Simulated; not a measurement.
# Cs4Ge6, r2SCAN: a self-consistent calculation at fixed positions

Program: an electronic-structure code (development build), plane waves with its own PAW datasets. The cell is a known structure type with other elements put in, at an estimated volume. It was generated, and needn't be a real material.

## Input

Lengths are in Å, energies in eV and positions fractional. Keys for the starting density, mixing and convergence are left out.

```yaml
crystal:
  lattice:
    - [-4.978399, 0.0, 4.711806]
    - [4.978399, 0.0, 4.711806]
    - [0.0, 7.488068, 4.711806]
  atoms:
    - { symbol: Cs, position: [0.75, 0.25, 0.5] }
    - { symbol: Cs, position: [0.25, 0.75, 0.5] }
    - { symbol: Ge, position: [0.1246, 0.1246, 0.1424] }
    - { symbol: Ge, position: [0.267, 0.267, 0.8576] }
    - { symbol: Ge, position: [0.8754, 0.8754, 0.8576] }
    - { symbol: Ge, position: [0.733, 0.733, 0.1424] }
    - { symbol: Ge, position: [0.8565, 0.8565, 0.287] }
    - { symbol: Ge, position: [0.1435, 0.1435, 0.713] }
    - { symbol: Cs, position: [0.71227, 0.28773, 0.0] }
    - { symbol: Cs, position: [0.28773, 0.71227, 0.0] }
kpoints:
  mp_grid: { grid: [3, 3, 3], shift: [0.0, 0.0, 0.5] }
magnetization:
  spin_polarized: false
scf:
  occupations: { method: fermi_dirac }
  lower_state_search: "off"
hamiltonian:
  pseudopotentials: { kind: paw }
  xc: r2scan
basis:
  ecutwfc: 500
```

## Result

- Free energy: -48558.3181 eV per cell, -4855.8318 eV per atom (its zero depends on the PAW datasets)
- Energy extrapolated to zero smearing: -48558.2041 eV per cell
- Valence electrons: 120
- k-points at the start of the run: 8
- Spin: not polarised

Electrons near each atom are the smooth valence density's integral over a sphere (radii in Å: Cs 1.40, Ge 1.40). The spheres may overlap, only waves up to 11 Å⁻¹ are summed, and the values aren't ionic charges.

| Atom | Electrons |
|---|---|
| Cs 1 | 6.71 |
| Cs 2 | 6.71 |
| Ge 3 | 13.45 |
| Ge 4 | 13.45 |
| Ge 5 | 13.45 |
| Ge 6 | 13.45 |
| Ge 7 | 13.42 |
| Ge 8 | 13.42 |
| Cs 9 | 6.75 |
| Cs 10 | 6.75 |

Long-wave Fourier components of the smooth valence density, as its integral over the cell times exp(-iG·r), in electrons:

| h k l | d, Å | Re | Im |
|---|---|---|---|
| 0 0 1 | 7.488 | 26.7 | 0.00 |
| 0 1 0 | 6.225 | 27.9 | 0.00 |
| 0 1 1 | 6.225 | 27.9 | 0.00 |
| 1 0 0 | 6.225 | 27.9 | 0.00 |
| 1 0 1 | 6.225 | 27.9 | 0.00 |
| 1 -1 0 | 4.978 | 50.9 | 0.00 |
| 1 1 1 | 4.712 | -13.1 | 0.00 |
| 1 -1 -1 | 4.146 | 24.0 | 0.00 |
| 1 -1 1 | 4.146 | 24.0 | 0.00 |
| 0 1 2 | 4.033 | -19.0 | 0.00 |
| 0 1 -1 | 4.033 | -19.0 | 0.00 |
| 1 0 2 | 4.033 | -19.0 | 0.00 |
| 1 0 -1 | 4.033 | -19.0 | 0.00 |
| 1 1 0 | 3.988 | -8.20 | 0.00 |

This state isn't known to be the ground state.
